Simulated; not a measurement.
# Rh2Zr2, PBE: a self-consistent calculation at fixed positions

Program: an electronic-structure code (development build), plane waves with its own PAW datasets. The cell is strained, with displaced atoms. It was generated, and needn't be a real material.

## Input

Lengths are in Å, energies in eV and positions fractional. Keys for the starting density, mixing and convergence are left out.

```yaml
crystal:
  lattice:
    - [3.323187, 0.006641, -3.320308]
    - [0.003322, 3.321909, -0.003319]
    - [3.325758, 4.0e-06, 3.322879]
  atoms:
    - { symbol: Rh, position: [0.007327, 0.987117, 0.005103] }
    - { symbol: Rh, position: [0.521124, 0.920801, 0.497323] }
    - { symbol: Zr, position: [0.981589, 0.481167, 0.490224] }
    - { symbol: Zr, position: [0.51635, 0.489424, 0.012576] }
kpoints:
  mp_grid: { grid: [4, 5, 4], shift: [0.5, 0.0, 0.0] }
magnetization:
  spin_polarized: false
scf:
  occupations: { method: fermi_dirac }
  lower_state_search: "off"
hamiltonian:
  pseudopotentials: { kind: paw }
  xc: pbe
basis:
  ecutwfc: 420
```

## Result

- Free energy: -21176.3058 eV per cell, -5294.0765 eV per atom (its zero depends on the PAW datasets)
- Energy extrapolated to zero smearing: -21176.2294 eV per cell
- Valence electrons: 58
- k-points at the start of the run: 40
- Spin: not polarised

Electrons near each atom are the smooth valence density's integral over a sphere (radii in Å: Rh 1.40, Zr 1.40). The spheres may overlap, only waves up to 11 Å⁻¹ are summed, and the values aren't ionic charges.

| Atom | Electrons |
|---|---|
| Rh 1 | 16.30 |
| Rh 2 | 16.35 |
| Zr 3 | 10.08 |
| Zr 4 | 10.06 |

Long-wave Fourier components of the smooth valence density, as its integral over the cell times exp(-iG·r), in electrons:

| h k l | d, Å | Re | Im |
|---|---|---|---|
| 0 0 1 | 4.701 | -0.02 | -1.92 |
| 1 0 0 | 4.698 | 0.09 | 3.13 |
| 1 0 1 | 3.325 | 10.2 | -2.24 |
| 0 1 0 | 3.322 | 8.68 | 5.32 |
| 1 0 -1 | 3.322 | 9.94 | -2.12 |
| 1 1 0 | 2.716 | 0.78 | -4.59 |
| 0 1 -1 | 2.713 | 1.11 | -3.91 |
| 0 1 1 | 2.713 | 1.20 | -3.38 |
| 1 -1 0 | 2.709 | 1.75 | 3.71 |
| 1 1 1 | 2.352 | 24.2 | 3.87 |
| 1 1 -1 | 2.351 | 24.5 | 4.30 |
| 0 0 2 | 2.351 | 24.9 | -0.40 |
| 2 0 0 | 2.349 | 24.4 | -2.84 |
| 1 -1 1 | 2.348 | 23.2 | -6.88 |

This state isn't known to be the ground state.
